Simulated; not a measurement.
# Cu2O2CaP2, PBE +U with spin-orbit coupling: a self-consistent calculation at fixed positions

Program: an electronic-structure code (development build), plane waves with its own PAW datasets. The cell is a known structure type with other elements put in, then strained and with its atoms displaced. It was generated, and needn't be a real material.

## Input

Lengths are in Å, energies in eV and positions fractional. Keys for the starting density, mixing and convergence are left out.

```yaml
crystal:
  lattice:
    - [2.67266, 4.458955, -0.039654]
    - [-2.420028, 4.313098, 0.002327]
    - [-0.062161, -0.03191, 7.354089]
  atoms:
    - { symbol: Cu, position: [0.706451, 0.663844, 0.704857], spin: 1, spin_axis: [-0.626, 0.47929, -0.61515] }
    - { symbol: Cu, position: [0.331942, 0.371651, 0.297563], spin: 1, spin_axis: [-0.626, 0.47929, -0.61515] }
    - { symbol: O, position: [0.655864, 0.684817, 0.449758] }
    - { symbol: O, position: [0.362563, 0.340833, 0.551381] }
    - { symbol: Ca, position: [0.011092, 0.983862, 0.017581] }
    - { symbol: P, position: [0.656347, 0.673754, 0.248613] }
    - { symbol: P, position: [0.341479, 0.342458, 0.74782] }
kpoints:
  mp_grid: { grid: [4, 4, 3], shift: [0.0, 0.0, 0.5] }
magnetization:
  noncollinear: true
  spin_orbit: true
scf:
  occupations: { method: fermi_dirac, width: 0.015 }
hamiltonian:
  pseudopotentials: { kind: paw_fr }
  xc: pbe
  hubbard:
    projectors: all-electron-ortho-atomic
    sites: [{ species: Cu, l: d, u_eff: 6.38 }]
basis:
  ecutwfc: 420
```

## Result

- Free energy: -17709.8500 eV per cell, -2529.9786 eV per atom (its zero depends on the PAW datasets)
- Energy extrapolated to zero smearing: -17709.8477 eV per cell
- Valence electrons: 70
- k-points at the start of the run: 48
- Spin: spinor wavefunctions
- Total spin moment of the cell: about (0.0, 0.0, 0.0) μB

Electrons near each atom are the smooth valence density's integral over a sphere (radii in Å: Cu 1.40, O 0.95, Ca 1.40, P 1.39). The spheres may overlap, only waves up to 11 Å⁻¹ are summed, and the values aren't ionic charges. The spin moments are the program's own, under a smooth weight round each atom that overlaps its neighbours', so an atom can show some of a neighbour's spin and they needn't add up to the total.

| Atom | Electrons | Spin moment (x, y, z), μB |
|---|---|---|
| Cu 1 | 18.38 | 0.00, 0.00, 0.00 |
| Cu 2 | 18.43 | 0.00, 0.00, 0.00 |
| O 3 | 5.90 | -0.01, 0.01, -0.01 |
| O 4 | 5.94 | -0.01, 0.00, -0.01 |
| Ca 5 | 8.24 | 0.00, 0.00, 0.00 |
| P 6 | 5.73 | -0.01, 0.01, -0.01 |
| P 7 | 5.85 | -0.01, 0.01, -0.01 |

Eigenvalues of the Hubbard occupation matrices (spin and orbital together):

- Cu 1 3d: 0.98 0.98 0.99 0.99 0.99 0.99 0.99 0.99 0.99 0.99
- Cu 2 3d: 0.98 0.98 0.99 0.99 0.99 0.99 0.99 0.99 0.99 0.99

Long-wave Fourier components of the smooth valence density, as its integral over the cell times exp(-iG·r), in electrons:

| h k l | d, Å | Re | Im |
|---|---|---|---|
| 0 0 1 | 7.353 | -12.6 | -0.85 |
| 1 0 0 | 4.512 | -15.4 | 1.41 |
| 1 1 0 | 4.380 | -16.1 | 4.77 |
| 0 1 0 | 4.293 | -20.9 | 3.54 |
| 1 0 -1 | 3.878 | 37.2 | -3.52 |
| 1 0 1 | 3.814 | -5.71 | 1.58 |
| 1 1 -1 | 3.776 | -3.72 | 4.67 |
| 1 1 1 | 3.750 | 33.1 | -7.84 |
| 0 1 1 | 3.724 | -0.73 | 1.42 |
| 0 1 -1 | 3.692 | 33.1 | -1.59 |
| 0 0 2 | 3.677 | -17.0 | -1.21 |
| 1 0 -2 | 2.876 | 1.59 | 1.37 |
| 1 1 -2 | 2.827 | 23.8 | -3.23 |
| 1 0 2 | 2.825 | 21.8 | -4.12 |

This state isn't known to be the ground state.
